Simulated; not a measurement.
# CuLaNa2O2, PBE with spin-orbit coupling: a self-consistent calculation at fixed positions

Program: an electronic-structure code (development build), plane waves with its own PAW datasets. The cell is a known structure type with other elements put in, at an estimated volume. It was generated, and needn't be a real material.

## Input

Lengths are in Å, energies in eV and positions fractional. Keys for the starting density, mixing and convergence are left out.

```yaml
crystal:
  lattice:
    - [0.0, 4.234743, 0.0]
    - [4.234743, 0.0, 0.0]
    - [2.117371, 2.117371, -5.329395]
  atoms:
    - { symbol: Cu, position: [0.0, 0.0, 0.0] }
    - { symbol: La, position: [0.581, 0.581, 0.838] }
    - { symbol: Na, position: [0.266, 0.766, 0.468] }
    - { symbol: Na, position: [0.766, 0.266, 0.468] }
    - { symbol: O, position: [0.833, 0.833, 0.334] }
    - { symbol: O, position: [0.159, 0.159, 0.682] }
kpoints:
  mp_grid: { grid: [5, 5, 4], shift: [0.0, 0.0, 0.5] }
magnetization:
  noncollinear: true
  spin_orbit: true
scf:
  occupations: { method: fermi_dirac }
hamiltonian:
  pseudopotentials: { kind: paw_fr }
  xc: pbe
basis:
  ecutwfc: 420
```

## Result

- Free energy: -16988.4496 eV per cell, -2831.4083 eV per atom (its zero depends on the PAW datasets)
- Energy extrapolated to zero smearing: -16988.3873 eV per cell
- Valence electrons: 60
- k-points at the start of the run: 30
- Spin: spinor wavefunctions, with every site's spin moment under 0.01 μB

Electrons near each atom are the smooth valence density's integral over a sphere (radii in Å: Cu 1.40, La 1.40, Na 1.40, O 0.95). The spheres may overlap, only waves up to 11 Å⁻¹ are summed, and the values aren't ionic charges.

| Atom | Electrons |
|---|---|
| Cu 1 | 19.72 |
| La 2 | 8.30 |
| Na 3 | 8.63 |
| Na 4 | 8.63 |
| O 5 | 5.68 |
| O 6 | 5.68 |

Long-wave Fourier components of the smooth valence density, as its integral over the cell times exp(-iG·r), in electrons:

| h k l | d, Å | Re | Im |
|---|---|---|---|
| 0 0 1 | 5.329 | 0.66 | 3.60 |
| 0 1 0 | 3.936 | 16.4 | 3.05 |
| 0 1 1 | 3.936 | 16.4 | -3.05 |
| 1 0 0 | 3.936 | 16.4 | 3.05 |
| 1 0 1 | 3.936 | 16.4 | -3.05 |
| 1 1 1 | 2.994 | 14.0 | 0.00 |
| 1 -1 0 | 2.994 | 14.0 | 0.00 |
| 0 1 -1 | 2.722 | 5.29 | 2.77 |
| 1 0 -1 | 2.722 | 5.29 | 2.77 |
| 0 1 2 | 2.722 | 5.29 | -2.77 |
| 1 0 2 | 2.722 | 5.29 | -2.77 |
| 0 0 2 | 2.665 | 19.4 | 8.46 |
| 1 1 0 | 2.611 | 23.4 | -5.34 |
| 1 1 2 | 2.611 | 23.4 | 5.34 |

This state isn't known to be the ground state.
